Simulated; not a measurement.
# Cr2O3, r2SCANh: a self-consistent calculation at fixed positions

Program: an electronic-structure code (development build), plane waves with its own PAW datasets. The cell is a known structure type with other elements put in, at an estimated volume. It was generated, and needn't be a real material.

## Input

Lengths are in Å, energies in eV and positions fractional. Keys for the starting density, mixing and convergence are left out.

```yaml
crystal:
  lattice:
    - [3.154054, 0.0, 0.0]
    - [-1.577027, 2.731491, 0.0]
    - [0.0, 0.0, 4.911656]
  atoms:
    - { symbol: Cr, position: [0.3333, 0.6667, 0.25] }
    - { symbol: Cr, position: [0.6667, 0.3333, 0.75] }
    - { symbol: O, position: [0.25, 0.25, 0.0] }
    - { symbol: O, position: [0.75, 0.0, 0.0] }
    - { symbol: O, position: [0.0, 0.75, 0.0] }
kpoints:
  mp_grid: { grid: [4, 4, 2], shift: [0, 0, 0] }
magnetization:
  spin_polarized: false
scf:
  occupations: { method: fermi_dirac }
hamiltonian:
  pseudopotentials: { kind: paw }
  xc: r2scanh
basis:
  ecutwfc: 500
```

## Result

The hybrid ran on the mesh above. Its free energy and density were then corrected to a 7×7×4 mesh, by adding the change that an r2SCAN run showed between the two meshes.

- Free energy: -8444.8758 eV per cell, -1688.9752 eV per atom (its zero depends on the PAW datasets)
- Valence electrons: 46
- k-points at the start of the run: 14
- Spin: not polarised

Electrons near each atom are the smooth valence density's integral over a sphere (radii in Å: Cr 1.40, O 0.95). The spheres may overlap, only waves up to 11 Å⁻¹ are summed, and the values aren't ionic charges.

| Atom | Electrons |
|---|---|
| Cr 1 | 15.52 |
| Cr 2 | 15.52 |
| O 3 | 6.55 |
| O 4 | 6.55 |
| O 5 | 6.55 |

Long-wave Fourier components of the smooth valence density, as its integral over the cell times exp(-iG·r), in electrons:

| h k l | d, Å | Re | Im |
|---|---|---|---|
| 0 0 1 | 4.912 | 15.6 | 0.00 |
| 0 1 0 | 2.732 | -4.94 | 0.00 |
| 1 0 0 | 2.732 | -4.94 | 0.00 |
| 1 -1 0 | 2.732 | -4.95 | 0.00 |
| 0 0 2 | 2.456 | -5.18 | 0.00 |
| 0 1 1 | 2.387 | 17.1 | 0.00 |
| 0 1 -1 | 2.387 | -10.4 | 0.00 |
| 1 0 1 | 2.387 | -10.4 | 0.00 |
| 1 0 -1 | 2.387 | 17.1 | 0.00 |
| 1 -1 1 | 2.387 | 17.1 | 0.00 |
| 1 -1 -1 | 2.387 | -10.4 | 0.00 |
| 0 1 2 | 1.826 | 8.67 | 0.00 |
| 0 1 -2 | 1.826 | 8.36 | 0.00 |
| 1 0 2 | 1.826 | 8.36 | 0.00 |

This state isn't known to be the ground state.
